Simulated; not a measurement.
# TlSc3Si, a composed functional: a self-consistent calculation at fixed positions

Program: an electronic-structure code (development build), plane waves with its own PAW datasets. The cell is a known structure type with other elements put in, at an estimated volume. It was generated, and needn't be a real material.

## Input

Lengths are in Å, energies in eV and positions fractional. Keys for the starting density, mixing and convergence are left out.

```yaml
crystal:
  lattice:
    - [4.6183, 0.0, 0.0]
    - [0.0, 4.6183, 0.0]
    - [0.0, 0.0, 4.6183]
  atoms:
    - { symbol: Tl, position: [0.0, 0.0, 0.0] }
    - { symbol: Sc, position: [0.0, 0.5, 0.5] }
    - { symbol: Sc, position: [0.5, 0.0, 0.5] }
    - { symbol: Sc, position: [0.5, 0.5, 0.0] }
    - { symbol: Si, position: [0.5, 0.5, 0.5] }
kpoints:
  mp_grid: { grid: [4, 4, 4], shift: [0.0, 0.0, 0.0] }
magnetization:
  spin_polarized: false
scf:
  occupations: { method: fermi_dirac }
  lower_state_search: "off"
hamiltonian:
  pseudopotentials: { kind: paw }
  xc: { exchange: slater, correlation: lda }
basis:
  ecutwfc: 420
```

## Result

- Free energy: -18022.8268 eV per cell, -3604.5654 eV per atom (its zero depends on the PAW datasets)
- Energy extrapolated to zero smearing: -18022.7783 eV per cell
- Valence electrons: 50
- k-points at the start of the run: 10
- Spin: not polarised

Electrons near each atom are the smooth valence density's integral over a sphere (radii in Å: Tl 1.40, Sc 1.40, Si 1.40). The spheres may overlap, only waves up to 11 Å⁻¹ are summed, and the values aren't ionic charges.

| Atom | Electrons |
|---|---|
| Tl 1 | 11.42 |
| Sc 2 | 9.89 |
| Sc 3 | 9.89 |
| Sc 4 | 9.89 |
| Si 5 | 4.44 |

Long-wave Fourier components of the smooth valence density, as its integral over the cell times exp(-iG·r), in electrons:

| h k l | d, Å | Re | Im |
|---|---|---|---|
| 0 0 1 | 4.618 | -1.20 | 0.00 |
| 0 1 0 | 4.618 | -1.20 | 0.00 |
| 1 0 0 | 4.618 | -1.20 | 0.00 |
| 0 1 1 | 3.266 | 2.35 | 0.00 |
| 0 1 -1 | 3.266 | 2.35 | 0.00 |
| 1 0 1 | 3.266 | 2.35 | 0.00 |
| 1 0 -1 | 3.266 | 2.35 | 0.00 |
| 1 1 0 | 3.266 | 2.35 | 0.00 |
| 1 -1 0 | 3.266 | 2.35 | 0.00 |
| 1 1 1 | 2.666 | 22.2 | 0.00 |
| 1 1 -1 | 2.666 | 22.2 | 0.00 |
| 1 -1 1 | 2.666 | 22.2 | 0.00 |
| 1 -1 -1 | 2.666 | 22.2 | 0.00 |
| 0 0 2 | 2.309 | 19.8 | 0.00 |

This state isn't known to be the ground state.
